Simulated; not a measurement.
# Ba2CaOsO6, a composed functional: a self-consistent calculation at fixed positions

Program: an electronic-structure code (development build), plane waves with its own PAW datasets. The cell is a slab in vacuum. It was generated, and needn't be a real material.

## Input

Lengths are in Å, energies in eV and positions fractional. Keys for the starting density, mixing and convergence are left out.

```yaml
crystal:
  lattice:
    - [5.868414, 0.0, 0.0]
    - [0.142147, 6.084305, 0.0]
    - [0.0, 0.0, 19.28785921]
  atoms:
    - { symbol: Ba, position: [0.654587, 0.896754, 0.55930827] }
    - { symbol: Ba, position: [0.093413, 0.399495, 0.54996947] }
    - { symbol: Ca, position: [0.628429, 0.374666, 0.44966478] }
    - { symbol: Os, position: [0.12019, 0.86575, 0.45001763] }
    - { symbol: O, position: [0.329776, 0.121566, 0.45577025] }
    - { symbol: O, position: [0.09053, 0.88244, 0.55792039] }
    - { symbol: O, position: [0.879614, 0.65933, 0.44069173] }
    - { symbol: O, position: [0.582881, 0.395189, 0.55540414] }
    - { symbol: O, position: [0.352359, 0.656007, 0.44396376] }
    - { symbol: O, position: [0.892667, 0.080502, 0.44290369] }
kpoints:
  mp_grid: { grid: [3, 3, 1], shift: [0.0, 0.0, 0.0] }
magnetization:
  spin_polarized: false
scf:
  occupations: { method: fermi_dirac }
  lower_state_search: "off"
hamiltonian:
  pseudopotentials: { kind: paw }
  xc: { exchange: rpw86, correlation: pbe }
efield:
  axis: 3
  dipole_correction: true
  amplitude: 0.299
basis:
  ecutwfc: 420
```

## Result

- Free energy: -28749.8737 eV per cell, -2874.9874 eV per atom (its zero depends on the PAW datasets)
- Energy extrapolated to zero smearing: -28749.7346 eV per cell
- Valence electrons: 82
- k-points at the start of the run: 5
- Spin: not polarised

Electrons near each atom are the smooth valence density's integral over a sphere (radii in Å: Ba 1.40, Ca 1.40, Os 1.40, O 0.95). The spheres may overlap, only waves up to 11 Å⁻¹ are summed, and the values aren't ionic charges.

| Atom | Electrons |
|---|---|
| Ba 1 | 7.32 |
| Ba 2 | 7.32 |
| Ca 3 | 8.77 |
| Os 4 | 15.41 |
| O 5 | 5.60 |
| O 6 | 5.55 |
| O 7 | 5.65 |
| O 8 | 5.56 |
| O 9 | 5.66 |
| O 10 | 5.69 |

Long-wave Fourier components of the smooth valence density, as its integral over the cell times exp(-iG·r), in electrons:

| h k l | d, Å | Re | Im |
|---|---|---|---|
| 0 0 1 | 19.288 | -76.3 | -5.40 |
| 0 0 2 | 9.644 | 60.5 | 10.3 |
| 0 0 3 | 6.429 | -38.4 | -14.3 |
| 0 1 0 | 6.084 | 5.44 | 7.29 |
| 1 0 0 | 5.867 | 7.99 | -3.49 |
| 0 1 1 | 5.803 | -2.88 | -8.04 |
| 0 1 -1 | 5.803 | -7.26 | -5.13 |
| 1 0 1 | 5.613 | -9.42 | 1.45 |
| 1 0 -1 | 5.613 | -5.41 | 5.58 |
| 0 1 2 | 5.146 | 0.07 | 7.45 |
| 0 1 -2 | 5.146 | 8.02 | 1.91 |
| 1 0 2 | 5.012 | 9.42 | 0.10 |
| 1 0 -2 | 5.012 | 2.19 | -7.19 |
| 0 0 4 | 4.822 | 14.6 | 16.8 |

This state isn't known to be the ground state.
